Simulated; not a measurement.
# CHf, HSE06 with spin-orbit coupling: a self-consistent calculation at fixed positions

Program: an electronic-structure code (development build), plane waves with its own PAW datasets. The cell is strained, with displaced atoms. It was generated, and needn't be a real material.

## Input

Lengths are in Å, energies in eV and positions fractional. Keys for the starting density, mixing and convergence are left out.

```yaml
crystal:
  lattice:
    - [-0.050434, 2.281639, 2.426415]
    - [2.331415, -0.016361, 2.392342]
    - [2.330906, 2.247057, -0.015852]
  atoms:
    - { symbol: C, position: [0.001213, 0.99282, 0.008253] }
    - { symbol: Hf, position: [0.483401, 0.495994, 0.501797] }
kpoints:
  mp_grid: { grid: [4, 4, 4], shift: [0, 0, 0] }
magnetization:
  noncollinear: true
  spin_orbit: true
scf:
  occupations: { method: fermi_dirac }
hamiltonian:
  pseudopotentials: { kind: paw_fr }
  xc: hse06
basis:
  ecutwfc: 420
```

## Result

The hybrid ran on the mesh above. Its free energy and density were then corrected to a 6×7×7 mesh, by adding the change that a PBE run showed between the two meshes.

- Free energy: -15976.4601 eV per cell, -7988.2301 eV per atom (its zero depends on the PAW datasets)
- Valence electrons: 30
- k-points at the start of the run: 36
- Spin: spinor wavefunctions, with every site's spin moment under 0.01 μB

Electrons near each atom are the smooth valence density's integral over a sphere (radii in Å: C 1.06, Hf 1.40). The spheres may overlap, only waves up to 11 Å⁻¹ are summed, and the values aren't ionic charges.

| Atom | Electrons |
|---|---|
| C 1 | 3.89 |
| Hf 2 | 24.16 |

Long-wave Fourier components of the smooth valence density, as its integral over the cell times exp(-iG·r), in electrons:

| h k l | d, Å | Re | Im |
|---|---|---|---|
| 1 0 0 | 2.755 | -14.0 | -1.73 |
| 0 1 0 | 2.704 | -14.0 | -0.31 |
| 0 0 1 | 2.700 | -14.0 | 0.07 |
| 1 1 1 | 2.678 | -13.8 | -1.93 |
| 1 1 0 | 2.417 | 16.5 | 1.96 |
| 0 1 1 | 2.356 | 16.1 | 0.18 |
| 1 0 1 | 2.272 | 15.4 | 1.16 |
| 1 0 -1 | 1.705 | 10.4 | 1.16 |
| 1 2 1 | 1.670 | 10.0 | 1.37 |
| 2 1 1 | 1.662 | 9.79 | 2.05 |
| 1 -1 0 | 1.653 | 9.88 | 0.69 |
| 0 1 -1 | 1.649 | 9.87 | 0.41 |
| 1 1 2 | 1.618 | 9.49 | 0.92 |
| 2 1 0 | 1.460 | -6.90 | -1.72 |

This state isn't known to be the ground state.
